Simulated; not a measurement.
# Rb2CrCl4, RPBE with spin-orbit coupling: a self-consistent calculation at fixed positions

Program: an electronic-structure code (development build), plane waves with its own PAW datasets. The cell is strained, with displaced atoms. It was generated, and needn't be a real material.

## Input

Lengths are in Å, energies in eV and positions fractional. Keys for the starting density, mixing and convergence are left out.

```yaml
crystal:
  lattice:
    - [-0.053147, 5.117051, -0.010659]
    - [5.163531, -0.053147, -0.006644]
    - [2.56538, 2.548296, -8.000766]
  atoms:
    - { symbol: Rb, position: [0.359168, 0.370458, 0.278297] }
    - { symbol: Rb, position: [0.633157, 0.638924, 0.724569] }
    - { symbol: Cr, position: [0.00358, 0.996014, 0.994589], spin: 3, spin_axis: [0.29219, 0.29024, -0.91126] }
    - { symbol: Cl, position: [0.656249, 0.158396, 0.694102] }
    - { symbol: Cl, position: [0.153633, 0.652856, 0.688681] }
    - { symbol: Cl, position: [0.346644, 0.858403, 0.310599] }
    - { symbol: Cl, position: [0.840947, 0.334183, 0.315847] }
kpoints:
  mp_grid: { grid: [4, 4, 3], shift: [0.0, 0.5, 0.0] }
magnetization:
  noncollinear: true
  spin_orbit: true
scf:
  occupations: { method: fermi_dirac }
hamiltonian:
  pseudopotentials: { kind: paw_fr }
  xc: rpbe
basis:
  ecutwfc: 420
```

## Result

- Free energy: -14264.8472 eV per cell, -2037.8353 eV per atom (its zero depends on the PAW datasets)
- Energy extrapolated to zero smearing: -14264.7325 eV per cell
- Valence electrons: 60
- k-points at the start of the run: 48
- Spin: spinor wavefunctions
- Total spin moment of the cell: about (-4.3, -0.5, -0.8) μB

Electrons near each atom are the smooth valence density's integral over a sphere (radii in Å: Rb 1.40, Cr 1.40, Cl 1.28). The spheres may overlap, only waves up to 11 Å⁻¹ are summed, and the values aren't ionic charges. The spin moments are the program's own, under a smooth weight round each atom that overlaps its neighbours', so an atom can show some of a neighbour's spin and they needn't add up to the total.

| Atom | Electrons | Spin moment (x, y, z), μB |
|---|---|---|
| Rb 1 | 7.73 | 0.02, 0.00, 0.00 |
| Rb 2 | 7.74 | 0.01, 0.00, 0.00 |
| Cr 3 | 12.49 | -3.79, -0.46, -0.70 |
| Cl 4 | 6.27 | 0.05, 0.01, 0.01 |
| Cl 5 | 6.25 | 0.06, 0.01, 0.01 |
| Cl 6 | 6.26 | 0.06, 0.01, 0.01 |
| Cl 7 | 6.25 | 0.06, 0.01, 0.01 |

Long-wave Fourier components of the smooth valence density, as its integral over the cell times exp(-iG·r), in electrons:

| h k l | d, Å | Re | Im |
|---|---|---|---|
| 0 0 1 | 7.992 | 0.48 | 0.60 |
| 0 1 1 | 4.917 | 3.31 | 0.41 |
| 0 1 0 | 4.909 | 3.58 | -0.04 |
| 1 0 1 | 4.879 | 3.14 | 0.17 |
| 1 0 0 | 4.867 | 3.09 | -0.29 |
| 0 0 2 | 3.996 | -14.3 | 1.36 |
| 0 1 2 | 3.712 | 19.7 | 1.37 |
| 0 1 -1 | 3.703 | 19.6 | 0.53 |
| 1 0 2 | 3.698 | 19.5 | 0.30 |
| 1 0 -1 | 3.683 | 19.4 | -0.52 |
| 1 -1 0 | 3.672 | 2.74 | -0.12 |
| 1 1 1 | 3.597 | 2.85 | 0.52 |
| 1 -1 1 | 3.338 | 14.4 | -0.24 |
| 1 -1 -1 | 3.335 | 14.2 | -0.77 |

This state isn't known to be the ground state.
